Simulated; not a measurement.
# CoF2, revPBE0: a self-consistent calculation at fixed positions

Program: an electronic-structure code (development build), plane waves with its own PAW datasets. The cell is a known structure type with other elements put in, at an estimated volume. It was generated, and needn't be a real material.

## Input

Lengths are in Å, energies in eV and positions fractional. Keys for the starting density, mixing and convergence are left out.

```yaml
crystal:
  lattice:
    - [0.0, 2.369655, 2.369655]
    - [2.369655, 0.0, 2.369655]
    - [2.369655, 2.369655, 0.0]
  atoms:
    - { symbol: Co, position: [0.0, 0.0, 0.0], spin: 3.0 }
    - { symbol: F, position: [0.25, 0.25, 0.25] }
    - { symbol: F, position: [0.75, 0.75, 0.75] }
kpoints:
  mp_grid: { grid: [4, 4, 4], shift: [0, 0, 0] }
magnetization:
  spin_polarized: true
scf:
  occupations: { method: fermi_dirac }
hamiltonian:
  pseudopotentials: { kind: paw }
  xc: revpbe0
basis:
  ecutwfc: 420
```

## Result

The hybrid ran on the mesh above. Its free energy and density were then corrected to a 7×7×7 mesh, by adding the change that a revPBE run showed between the two meshes.

- Free energy: -6746.8927 eV per cell, -2248.9642 eV per atom (its zero depends on the PAW datasets)
- Valence electrons: 31
- k-points at the start of the run: 8
- Spin: collinear
- Total spin moment of the cell: about 3.0 μB

Electrons near each atom are the smooth valence density's integral over a sphere (radii in Å: Co 1.39, F 0.96). The spheres may overlap, only waves up to 11 Å⁻¹ are summed, and the values aren't ionic charges. The spin moments are the program's own, from other spheres that don't overlap.

| Atom | Electrons | Spin moment, μB |
|---|---|---|
| Co 1 | 16.70 | 2.67 |
| F 2 | 6.86 | 0.10 |
| F 3 | 6.86 | 0.10 |

Long-wave Fourier components of the smooth valence density, as the integral over the cell of the density times exp(-iG·r), in electrons:

| h k l | d, Å | Re | Im |
|---|---|---|---|
| 0 0 1 | 2.736 | 11.9 | 0.00 |
| 0 1 0 | 2.736 | 11.9 | 0.00 |
| 1 0 0 | 2.736 | 11.9 | 0.00 |
| 1 1 1 | 2.736 | 11.9 | 0.00 |
| 0 1 1 | 2.370 | 1.46 | 0.00 |
| 1 0 1 | 2.370 | 1.46 | 0.00 |
| 1 1 0 | 2.370 | 1.46 | 0.00 |
| 0 1 -1 | 1.676 | 14.6 | 0.00 |
| 1 0 -1 | 1.676 | 14.6 | 0.00 |
| 1 1 2 | 1.676 | 14.6 | 0.00 |
| 1 2 1 | 1.676 | 14.6 | 0.00 |
| 1 -1 0 | 1.676 | 14.6 | 0.00 |
| 2 1 1 | 1.676 | 14.6 | 0.00 |
| 0 1 2 | 1.429 | 6.77 | 0.00 |

This state isn't known to be the ground state. The atoms' spin moments are those before the correction to the finer mesh. A hybrid can settle in a wrong state on a partly filled d or f shell, so these values are doubtful.
